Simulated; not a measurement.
# Fe2Cl2O2, r2SCAN +U: a self-consistent calculation at fixed positions

Program: an electronic-structure code (development build), plane waves with its own PAW datasets. The cell is disordered. It was generated, and needn't be a real material.

## Input

Lengths are in Å, energies in eV and positions fractional. Keys for the starting density, mixing and convergence are left out.

```yaml
crystal:
  lattice:
    - [4.777174, 0.091841, -0.359428]
    - [0.213812, 4.016043, 0.3841]
    - [0.443529, 0.426597, 5.358943]
  atoms:
    - { symbol: Fe, position: [0.317735, 0.378098, 0.9061] }
    - { symbol: Fe, position: [0.72459, 0.896395, 0.703078] }
    - { symbol: Cl, position: [0.535046, 0.564686, 0.335146] }
    - { symbol: Cl, position: [0.04475, 0.397182, 0.449702] }
    - { symbol: O, position: [0.818933, 0.374127, 0.037892] }
    - { symbol: O, position: [0.050646, 0.860887, 0.074509] }
kpoints:
  mp_grid: { grid: [4, 5, 4], shift: [0.0, 0.5, 0.5] }
magnetization:
  spin_polarized: false
scf:
  occupations: { method: fermi_dirac }
  lower_state_search: "off"
hamiltonian:
  pseudopotentials: { kind: paw }
  xc: r2scan
  hubbard:
    projectors: all-electron-ortho-atomic
    sites: [{ species: Fe, l: d, u_eff: 1.29 }]
basis:
  ecutwfc: 500
```

## Result

- Free energy: -12259.6950 eV per cell, -2043.2825 eV per atom (its zero depends on the PAW datasets)
- Energy extrapolated to zero smearing: -12259.6324 eV per cell
- Valence electrons: 58
- k-points at the start of the run: 40
- Spin: not polarised

Electrons near each atom are the smooth valence density's integral over a sphere (radii in Å: Fe 1.40, Cl 1.28, O 0.95). The spheres may overlap, only waves up to 11 Å⁻¹ are summed, and the values aren't ionic charges.

| Atom | Electrons |
|---|---|
| Fe 1 | 14.71 |
| Fe 2 | 14.69 |
| Cl 3 | 6.11 |
| Cl 4 | 6.13 |
| O 5 | 5.31 |
| O 6 | 5.30 |

Eigenvalues of the Hubbard occupation matrices (for one spin):

- Fe 1 3d: 0.17 0.21 0.91 0.98 0.99
- Fe 2 3d: 0.15 0.19 0.97 0.99 0.99

Long-wave Fourier components of the smooth valence density, as its integral over the cell times exp(-iG·r), in electrons:

| h k l | d, Å | Re | Im |
|---|---|---|---|
| 0 0 1 | 5.309 | 9.66 | 10.9 |
| 1 0 0 | 4.782 | -0.46 | 3.89 |
| 0 1 0 | 3.968 | -7.23 | -1.80 |
| 1 0 -1 | 3.557 | 5.26 | -4.29 |
| 1 0 1 | 3.548 | -3.93 | -14.1 |
| 0 1 1 | 3.488 | -6.30 | 0.39 |
| 1 1 0 | 3.154 | -7.25 | 13.6 |
| 1 -1 0 | 2.962 | 14.6 | 11.8 |
| 0 1 -1 | 2.938 | -4.74 | -13.9 |
| 1 1 1 | 2.894 | -9.52 | -6.39 |
| 1 -1 -1 | 2.748 | 16.7 | -15.5 |
| 0 0 2 | 2.654 | 2.05 | 3.02 |
| 1 1 -1 | 2.560 | 18.5 | 18.0 |
| 1 -1 1 | 2.450 | -7.05 | 2.46 |

This state isn't known to be the ground state.
